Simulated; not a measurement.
# F4Ni2, a composed functional: a self-consistent calculation at fixed positions

Program: an electronic-structure code (development build), plane waves with its own PAW datasets. The cell is strained, with displaced atoms. It was generated, and needn't be a real material.

## Input

Lengths are in Å, energies in eV and positions fractional. Keys for the starting density, mixing and convergence are left out.

```yaml
crystal:
  lattice:
    - [4.437297, -0.00479, 0.033958]
    - [-0.00479, 4.493978, 0.015502]
    - [0.02252, 0.010281, 2.973114]
  atoms:
    - { symbol: F, position: [0.346821, 0.229739, 0.944108] }
    - { symbol: F, position: [0.198867, 0.807841, 0.519775] }
    - { symbol: F, position: [0.713819, 0.685281, 0.977048] }
    - { symbol: F, position: [0.79136, 0.140882, 0.485335] }
    - { symbol: Ni, position: [0.991418, 0.99021, 0.009008], spin: 2.0 }
    - { symbol: Ni, position: [0.500655, 0.524407, 0.52088], spin: -2.0 }
kpoints:
  mp_grid: { grid: [2, 2, 4], shift: [0, 0, 0] }
magnetization:
  spin_polarized: true
scf:
  occupations: { method: cold, width: 0.0412 }
hamiltonian:
  pseudopotentials: { kind: paw }
  xc: { exchange: pbesol, correlation: pbesol, exx: { coeff: 0.257 } }
basis:
  ecutwfc: 420
```

## Result

The hybrid ran on the mesh above. Its free energy and density were then corrected to a 4×4×6 mesh, by adding the change that a PBEsol run showed between the two meshes.

- Free energy: -14839.1879 eV per cell, -2473.1980 eV per atom (its zero depends on the PAW datasets)
- Valence electrons: 64
- k-points at the start of the run: 12
- Spin: collinear
- Total spin moment of the cell: about 0.0 μB

Electrons near each atom are the smooth valence density's integral over a sphere (radii in Å: F 0.96, Ni 1.38). The spheres may overlap, only waves up to 11 Å⁻¹ are summed, and the values aren't ionic charges. The spin moments are the program's own, from other spheres that don't overlap.

| Atom | Electrons | Spin moment, μB |
|---|---|---|
| F 1 | 6.79 | -0.02 |
| F 2 | 6.85 | 0.03 |
| F 3 | 6.86 | -0.03 |
| F 4 | 6.84 | 0.05 |
| Ni 5 | 18.64 | 1.68 |
| Ni 6 | 17.98 | -1.68 |

Long-wave Fourier components of the smooth valence density, as its integral over the cell times exp(-iG·r), in electrons:

| h k l | d, Å | Re | Im |
|---|---|---|---|
| 0 1 0 | 4.494 | 4.78 | 3.79 |
| 1 0 0 | 4.437 | -1.42 | 1.96 |
| 1 -1 0 | 3.161 | 29.3 | -1.83 |
| 1 1 0 | 3.154 | 28.3 | 0.80 |
| 0 0 1 | 2.973 | -0.20 | 3.85 |
| 0 1 1 | 2.487 | 17.9 | -4.41 |
| 1 0 1 | 2.487 | 19.5 | -1.88 |
| 0 1 -1 | 2.471 | 18.0 | 0.44 |
| 1 0 -1 | 2.453 | 15.9 | 4.76 |
| 0 2 0 | 2.247 | 10.6 | -7.90 |
| 2 0 0 | 2.219 | 9.76 | 2.90 |
| 1 1 1 | 2.180 | -15.1 | -0.09 |
| 1 -1 1 | 2.172 | 14.9 | -3.67 |
| 1 -1 -1 | 2.159 | 11.8 | -8.38 |

This state isn't known to be the ground state.
